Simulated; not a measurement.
# Ag4S4Hg2, a composed functional: a self-consistent calculation at fixed positions

Program: an electronic-structure code (development build), plane waves with its own PAW datasets. The cell is a crystal's, with a point defect. It was generated, and needn't be a real material.

## Input

Lengths are in Å, energies in eV and positions fractional. Keys for the starting density, mixing and convergence are left out.

```yaml
crystal:
  lattice:
    - [3.844783, 0.146578, 0.006691]
    - [0.290479, 7.891426, -0.002471]
    - [-1.833571, -0.072241, 6.393257]
  atoms:
    - { symbol: Ag, position: [0.623935, 0.156711, 0.389795] }
    - { symbol: Ag, position: [0.37, 0.63474, 0.104181] }
    - { symbol: S, position: [0.332708, 0.845593, 0.584459] }
    - { symbol: Ag, position: [0.571973, 0.361568, 0.902854] }
    - { symbol: Hg, position: [0.035467, 0.99363, 0.007257] }
    - { symbol: Hg, position: [0.003358, 0.491244, 0.484641] }
    - { symbol: S, position: [0.175128, 0.385267, 0.23918] }
    - { symbol: S, position: [0.805899, 0.875143, 0.268075] }
    - { symbol: S, position: [0.751884, 0.640143, 0.742296] }
    - { symbol: Ag, position: [0.211717, 0.119211, 0.741055] }
kpoints:
  mp_grid: { grid: [5, 3, 3], shift: [0.5, 0.0, 0.0] }
magnetization:
  spin_polarized: false
scf:
  occupations: { method: cold, width: 0.0689 }
  lower_state_search: "off"
hamiltonian:
  pseudopotentials: { kind: paw }
  xc:
    exchange: { pbe: { weight: 1.0, kappa: 1.011, mu: 0.2257 } }
    correlation: pbesol
total_charge: 2
basis:
  ecutwfc: 420
```

## Result

- Free energy: -61771.6339 eV per cell, -6177.1634 eV per atom (its zero depends on the PAW datasets)
- Energy extrapolated to zero smearing: -61771.6350 eV per cell
- Valence electrons: 138
- k-points at the start of the run: 23
- Spin: not polarised

Electrons near each atom are the smooth valence density's integral over a sphere (radii in Å: Ag 1.40, S 1.32, Hg 1.40). The spheres may overlap, only waves up to 11 Å⁻¹ are summed, and the values aren't ionic charges.

| Atom | Electrons |
|---|---|
| Ag 1 | 17.96 |
| Ag 2 | 17.93 |
| S 3 | 5.09 |
| Ag 4 | 17.93 |
| Hg 5 | 18.66 |
| Hg 6 | 18.84 |
| S 7 | 5.67 |
| S 8 | 5.19 |
| S 9 | 5.18 |
| Ag 10 | 18.21 |

Long-wave Fourier components of the smooth valence density, as its integral over the cell times exp(-iG·r), in electrons:

| h k l | d, Å | Re | Im |
|---|---|---|---|
| 0 1 0 | 7.875 | -1.00 | -18.7 |
| 0 0 1 | 6.396 | 8.88 | 0.59 |
| 0 1 -1 | 4.967 | -5.83 | 1.98 |
| 0 1 1 | 4.963 | 17.5 | 14.3 |
| 0 2 0 | 3.937 | 19.3 | -18.4 |
| 1 0 0 | 3.691 | 0.10 | -10.9 |
| 1 0 -1 | 3.659 | -17.8 | -14.2 |
| 1 1 0 | 3.438 | 16.8 | 3.02 |
| 1 1 -1 | 3.413 | 21.4 | 0.94 |
| 0 2 -1 | 3.354 | 4.46 | 7.14 |
| 0 2 1 | 3.352 | -0.69 | 8.37 |
| 1 -1 0 | 3.253 | 2.46 | -10.2 |
| 1 -1 -1 | 3.231 | 12.1 | -21.8 |
| 0 0 2 | 3.198 | 16.0 | 10.0 |

This state isn't known to be the ground state.
